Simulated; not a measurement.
# Rh3NdB, r2SCAN: a self-consistent calculation at fixed positions

Program: an electronic-structure code (development build), plane waves with its own PAW datasets. The cell matches entry 1511263 of the Crystallography Open Database, at 1.013 times its volume per atom.

## Input

Lengths are in Å, energies in eV and positions fractional. Keys for the starting density, mixing and convergence are left out.

```yaml
crystal:
  lattice:
    - [4.22869077, 0.0, 0.0]
    - [0.0, 4.22869077, 0.0]
    - [0.0, 0.0, 4.22869077]
  atoms:
    - { symbol: Rh, position: [0.0, 0.5, 0.5] }
    - { symbol: Rh, position: [0.5, 0.0, 0.5] }
    - { symbol: Rh, position: [0.5, 0.5, 0.0] }
    - { symbol: Nd, position: [0.0, 0.0, 0.0] }
    - { symbol: B, position: [0.5, 0.5, 0.5] }
kpoints:
  mp_grid: { grid: [4, 4, 4], shift: [0.0, 0.0, 0.0] }
magnetization:
  spin_polarized: true
scf:
  occupations: { method: fermi_dirac }
hamiltonian:
  pseudopotentials: { kind: paw }
  xc: r2scan
basis:
  ecutwfc: 500
```

## Result

- Free energy: -26751.4465 eV per cell, -5350.2893 eV per atom (its zero depends on the PAW datasets)
- Energy extrapolated to zero smearing: -26751.4077 eV per cell
- Valence electrons: 68
- k-points at the start of the run: 36 (the crystal's symmetry wasn't imposed)
- Spin: collinear
- Total spin moment of the cell: about -2.9 μB

Electrons near each atom are the smooth valence density's integral over a sphere (radii in Å: Rh 1.40, Nd 1.40, B 1.15). The spheres may overlap, only waves up to 11 Å⁻¹ are summed, and the values aren't ionic charges. The spin moments are the program's own, from other spheres that don't overlap.

| Atom | Electrons | Spin moment, μB |
|---|---|---|
| Rh 1 | 16.47 | 0.07 |
| Rh 2 | 16.47 | 0.07 |
| Rh 3 | 16.47 | 0.07 |
| Nd 4 | 11.63 | -3.04 |
| B 5 | 3.32 | 0.00 |

Long-wave Fourier components of the smooth valence density, as its integral over the cell times exp(-iG·r), in electrons:

| h k l | d, Å | Re | Im |
|---|---|---|---|
| 0 0 1 | 4.229 | -6.13 | 0.00 |
| 0 1 0 | 4.229 | -6.13 | 0.00 |
| 1 0 0 | 4.229 | -6.13 | 0.00 |
| 0 1 1 | 2.990 | -2.89 | 0.00 |
| 0 1 -1 | 2.990 | -2.90 | 0.00 |
| 1 0 1 | 2.990 | -2.89 | 0.00 |
| 1 0 -1 | 2.990 | -2.90 | 0.00 |
| 1 1 0 | 2.990 | -2.89 | 0.00 |
| 1 -1 0 | 2.990 | -2.90 | 0.00 |
| 1 1 1 | 2.441 | 30.0 | 0.00 |
| 1 1 -1 | 2.441 | 30.0 | 0.00 |
| 1 -1 1 | 2.441 | 30.0 | 0.00 |
| 1 -1 -1 | 2.441 | 30.0 | 0.00 |
| 0 0 2 | 2.114 | 25.9 | 0.00 |

This state isn't known to be the ground state. An open f shell has many self-consistent states, and a run often ends in a higher one.
